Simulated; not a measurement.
# Ru4Sb4, a composed functional: a self-consistent calculation at fixed positions

Program: an electronic-structure code (development build), plane waves with its own PAW datasets. The cell is strained, with displaced atoms. It was generated, and needn't be a real material.

## Input

Lengths are in Å, energies in eV and positions fractional. Keys for the starting density, mixing and convergence are left out.

```yaml
crystal:
  lattice:
    - [5.898038, -0.020083, 0.094337]
    - [-0.012473, 3.739309, 0.040204]
    - [0.104132, 0.071451, 6.486243]
  atoms:
    - { symbol: Ru, position: [0.999043, 0.303504, 0.203844] }
    - { symbol: Ru, position: [0.529122, 0.690795, 0.681457] }
    - { symbol: Ru, position: [0.515947, 0.208882, 0.269035] }
    - { symbol: Ru, position: [0.982479, 0.731515, 0.806386] }
    - { symbol: Sb, position: [0.160424, 0.20459, 0.564947] }
    - { symbol: Sb, position: [0.299593, 0.778949, 0.1048] }
    - { symbol: Sb, position: [0.698065, 0.18784, 0.929189] }
    - { symbol: Sb, position: [0.819775, 0.756224, 0.424033] }
kpoints:
  mp_grid: { grid: [3, 5, 3], shift: [0.0, 0.5, 0.0] }
magnetization:
  spin_polarized: false
scf:
  occupations: { method: fermi_dirac, width: 0.1126 }
  lower_state_search: "off"
hamiltonian:
  pseudopotentials: { kind: paw }
  xc: { exchange: r2scan, correlation: pbe }
basis:
  ecutwfc: 500
```

## Result

- Free energy: -49554.4884 eV per cell, -6194.3111 eV per atom (its zero depends on the PAW datasets)
- Energy extrapolated to zero smearing: -49554.3757 eV per cell
- Valence electrons: 124
- k-points at the start of the run: 23
- Spin: not polarised

Electrons near each atom are the smooth valence density's integral over a sphere (radii in Å: Ru 1.40, Sb 1.40). The spheres may overlap, only waves up to 11 Å⁻¹ are summed, and the values aren't ionic charges.

| Atom | Electrons |
|---|---|
| Ru 1 | 15.59 |
| Ru 2 | 15.27 |
| Ru 3 | 15.57 |
| Ru 4 | 15.42 |
| Sb 5 | 13.34 |
| Sb 6 | 13.47 |
| Sb 7 | 13.54 |
| Sb 8 | 13.61 |

Long-wave Fourier components of the smooth valence density, as its integral over the cell times exp(-iG·r), in electrons:

| h k l | d, Å | Re | Im |
|---|---|---|---|
| 0 0 1 | 6.483 | -0.08 | -4.67 |
| 1 0 0 | 5.896 | 4.40 | 6.28 |
| 1 0 1 | 4.433 | -6.16 | 1.87 |
| 1 0 -1 | 4.293 | 3.39 | -1.39 |
| 0 1 0 | 3.739 | 2.80 | 1.16 |
| 0 1 1 | 3.270 | -19.0 | -5.26 |
| 0 0 2 | 3.241 | -13.4 | -5.36 |
| 0 1 -1 | 3.208 | 22.0 | -0.20 |
| 1 -1 0 | 3.168 | -2.67 | -0.77 |
| 1 1 0 | 3.147 | -4.60 | -0.61 |
| 2 0 0 | 2.948 | 13.8 | -4.56 |
| 1 0 2 | 2.880 | -22.3 | 5.57 |
| 1 1 1 | 2.872 | 21.5 | 11.2 |
| 1 -1 -1 | 2.848 | -30.6 | -12.7 |

This state isn't known to be the ground state.
